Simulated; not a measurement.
# V4Ga10, a composed functional: a self-consistent calculation at fixed positions

Program: an electronic-structure code (development build), plane waves with its own PAW datasets. The cell is strained, with displaced atoms. It was generated, and needn't be a real material.

## Input

Lengths are in Å, energies in eV and positions fractional. Keys for the starting density, mixing and convergence are left out.

```yaml
crystal:
  lattice:
    - [9.019663, 0.012999, -0.009091]
    - [0.012999, 9.028624, 0.00305]
    - [-0.00273, 0.000916, 2.709024]
  atoms:
    - { symbol: V, position: [0.350539, 0.835304, 0.478146] }
    - { symbol: V, position: [0.154773, 0.283713, 0.588431] }
    - { symbol: V, position: [0.650358, 0.188083, 0.456433] }
    - { symbol: V, position: [0.851185, 0.670598, 0.473754] }
    - { symbol: Ga, position: [0.305722, 0.567316, 0.121178] }
    - { symbol: Ga, position: [0.428674, 0.306554, 0.107869] }
    - { symbol: Ga, position: [0.731469, 0.467698, 0.055467] }
    - { symbol: Ga, position: [0.544832, 0.672128, 0.029089] }
    - { symbol: Ga, position: [0.790638, 0.947989, 0.034309] }
    - { symbol: Ga, position: [0.922095, 0.225565, 0.060615] }
    - { symbol: Ga, position: [0.233383, 0.065542, 0.06793] }
    - { symbol: Ga, position: [0.047194, 0.776244, 0.018103] }
    - { symbol: Ga, position: [0.494062, 0.043358, 0.931243] }
    - { symbol: Ga, position: [0.967246, 0.484807, 0.010511] }
kpoints:
  mp_grid: { grid: [2, 2, 7], shift: [0.0, 0.5, 0.0] }
magnetization:
  spin_polarized: false
scf:
  occupations: { method: cold, width: 0.2098 }
  lower_state_search: "off"
hamiltonian:
  pseudopotentials: { kind: paw }
  xc: { exchange: rpw86, correlation: lyp }
basis:
  ecutwfc: 420
```

## Result

- Free energy: -49871.2122 eV per cell, -3562.2294 eV per atom (its zero depends on the PAW datasets)
- Energy extrapolated to zero smearing: -49871.2092 eV per cell
- Valence electrons: 182
- k-points at the start of the run: 14
- Spin: not polarised

Electrons near each atom are the smooth valence density's integral over a sphere (radii in Å: V 1.40, Ga 1.40). The spheres may overlap, only waves up to 11 Å⁻¹ are summed, and the values aren't ionic charges.

| Atom | Electrons |
|---|---|
| V 1 | 12.29 |
| V 2 | 12.34 |
| V 3 | 12.45 |
| V 4 | 12.64 |
| Ga 5 | 12.22 |
| Ga 6 | 12.34 |
| Ga 7 | 12.62 |
| Ga 8 | 12.28 |
| Ga 9 | 12.03 |
| Ga 10 | 12.39 |
| Ga 11 | 12.42 |
| Ga 12 | 12.25 |
| Ga 13 | 12.66 |
| Ga 14 | 12.79 |

Long-wave Fourier components of the smooth valence density, as its integral over the cell times exp(-iG·r), in electrons:

| h k l | d, Å | Re | Im |
|---|---|---|---|
| 0 1 0 | 9.029 | -4.46 | -5.64 |
| 1 0 0 | 9.020 | -2.05 | 2.45 |
| 1 1 0 | 6.390 | -13.2 | -5.31 |
| 1 -1 0 | 6.372 | -11.2 | -9.34 |
| 0 2 0 | 4.514 | -9.66 | -13.2 |
| 2 0 0 | 4.510 | -0.49 | 18.6 |
| 1 2 0 | 4.042 | -1.43 | 16.2 |
| 2 1 0 | 4.039 | -17.9 | -3.66 |
| 1 -2 0 | 4.032 | -11.5 | -2.11 |
| 2 -1 0 | 4.030 | 7.95 | -7.60 |
| 2 2 0 | 3.195 | -30.3 | 7.21 |
| 2 -2 0 | 3.186 | -16.4 | 9.32 |
| 0 3 0 | 3.010 | 1.18 | 6.67 |
| 3 0 0 | 3.006 | -1.40 | 3.15 |

This state isn't known to be the ground state.
